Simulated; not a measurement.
# Sr2F2Hg, PBE: a self-consistent calculation at fixed positions

Program: an electronic-structure code (development build), plane waves with its own PAW datasets. The cell is a known structure type with other elements put in, then strained and with its atoms displaced. It was generated, and needn't be a real material.

## Input

Lengths are in Å, energies in eV and positions fractional. Keys for the starting density, mixing and convergence are left out.

```yaml
crystal:
  lattice:
    - [0.098535, 3.697789, 0.026777]
    - [3.797934, 0.098535, -0.001718]
    - [1.951581, 1.845989, -7.263019]
  atoms:
    - { symbol: Sr, position: [0.321862, 0.311404, 0.353675] }
    - { symbol: Sr, position: [0.675299, 0.690394, 0.647266] }
    - { symbol: F, position: [0.157465, 0.142465, 0.691451] }
    - { symbol: F, position: [0.836466, 0.854068, 0.30973] }
    - { symbol: Hg, position: [0.977273, 0.001358, 0.993809] }
kpoints:
  mp_grid: { grid: [5, 5, 3], shift: [0.0, 0.0, 0.0] }
magnetization:
  spin_polarized: false
scf:
  occupations: { method: fermi_dirac }
  lower_state_search: "off"
hamiltonian:
  pseudopotentials: { kind: paw }
  xc: pbe
basis:
  ecutwfc: 420
```

## Result

- Free energy: -22520.6205 eV per cell, -4504.1241 eV per atom (its zero depends on the PAW datasets)
- Energy extrapolated to zero smearing: -22520.5594 eV per cell
- Valence electrons: 54
- k-points at the start of the run: 38
- Spin: not polarised

Electrons near each atom are the smooth valence density's integral over a sphere (radii in Å: Sr 1.40, F 0.96, Hg 1.40). The spheres may overlap, only waves up to 11 Å⁻¹ are summed, and the values aren't ionic charges.

| Atom | Electrons |
|---|---|
| Sr 1 | 8.15 |
| Sr 2 | 8.16 |
| F 3 | 6.73 |
| F 4 | 6.71 |
| Hg 5 | 18.62 |

Long-wave Fourier components of the smooth valence density, as its integral over the cell times exp(-iG·r), in electrons:

| h k l | d, Å | Re | Im |
|---|---|---|---|
| 0 0 1 | 7.275 | 3.34 | 0.76 |
| 0 1 1 | 3.672 | 14.6 | 0.52 |
| 0 1 0 | 3.670 | 17.5 | -0.01 |
| 0 0 2 | 3.638 | 2.85 | 1.20 |
| 1 0 0 | 3.592 | 15.4 | 2.13 |
| 1 0 1 | 3.568 | 16.0 | 2.65 |
| 0 1 2 | 2.990 | 10.8 | 0.71 |
| 0 1 -1 | 2.986 | 10.9 | -0.76 |
| 1 0 -1 | 2.959 | 10.6 | 1.17 |
| 1 0 2 | 2.918 | 10.3 | 2.58 |
| 1 1 1 | 2.719 | 29.7 | 2.25 |
| 1 -1 0 | 2.580 | 28.1 | 1.83 |
| 1 1 0 | 2.555 | 2.30 | 1.33 |
| 1 1 2 | 2.539 | 2.59 | 2.17 |

This state isn't known to be the ground state.
